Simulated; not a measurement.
# Ti2Ge2Nd2, a composed functional: a self-consistent calculation at fixed positions

Program: an electronic-structure code (development build), plane waves with its own PAW datasets. The cell is disordered. It was generated, and needn't be a real material.

## Input

Lengths are in Å, energies in eV and positions fractional. Keys for the starting density, mixing and convergence are left out.

```yaml
crystal:
  lattice:
    - [5.683346, 0.819537, -0.076682]
    - [0.114279, 4.798241, -0.394473]
    - [0.777854, 0.277556, 5.52628]
  atoms:
    - { symbol: Ti, position: [0.230321, 0.03755, 0.570809] }
    - { symbol: Ti, position: [0.40657, 0.495129, 0.78583] }
    - { symbol: Ge, position: [0.185354, 0.665942, 0.227017] }
    - { symbol: Ge, position: [0.389447, 0.026569, 0.028538] }
    - { symbol: Nd, position: [0.865142, 0.711345, 0.859034] }
    - { symbol: Nd, position: [0.743325, 0.144375, 0.358615] }
kpoints:
  mp_grid: { grid: [3, 4, 3], shift: [0.5, 0.5, 0.0] }
magnetization:
  spin_polarized: false
scf:
  occupations: { method: fermi_dirac }
  lower_state_search: standard
hamiltonian:
  pseudopotentials: { kind: paw }
  xc: { exchange: r2scan, correlation: pbe }
basis:
  ecutwfc: 500
```

## Result

- Free energy: -28294.6750 eV per cell, -4715.7792 eV per atom (its zero depends on the PAW datasets)
- Energy extrapolated to zero smearing: -28294.3099 eV per cell
- Valence electrons: 80
- k-points at the start of the run: 18
- Spin: not polarised

Electrons near each atom are the smooth valence density's integral over a sphere (radii in Å: Ti 1.40, Ge 1.40, Nd 1.40). The spheres may overlap, only waves up to 11 Å⁻¹ are summed, and the values aren't ionic charges.

| Atom | Electrons |
|---|---|
| Ti 1 | 10.71 |
| Ti 2 | 10.80 |
| Ge 3 | 13.04 |
| Ge 4 | 13.09 |
| Nd 5 | 11.61 |
| Nd 6 | 11.57 |

Long-wave Fourier components of the smooth valence density, as its integral over the cell times exp(-iG·r), in electrons:

| h k l | d, Å | Re | Im |
|---|---|---|---|
| 1 0 0 | 5.608 | -5.13 | -16.1 |
| 0 0 1 | 5.532 | 7.07 | -0.09 |
| 0 1 0 | 4.742 | 9.19 | 7.63 |
| 1 0 1 | 4.242 | -7.68 | -7.92 |
| 1 1 0 | 3.974 | 2.05 | 9.52 |
| 0 1 -1 | 3.695 | -2.89 | 16.9 |
| 1 0 -1 | 3.691 | -5.02 | 1.56 |
| 0 1 1 | 3.512 | -4.41 | 3.55 |
| 1 -1 0 | 3.348 | -9.39 | -11.6 |
| 1 1 1 | 3.315 | -5.99 | -4.62 |
| 1 1 -1 | 3.146 | -19.9 | 10.6 |
| 1 -1 1 | 3.028 | 3.34 | 19.1 |
| 2 0 0 | 2.804 | -15.3 | 12.4 |
| 0 0 2 | 2.766 | -4.45 | 3.32 |

This state isn't known to be the ground state.
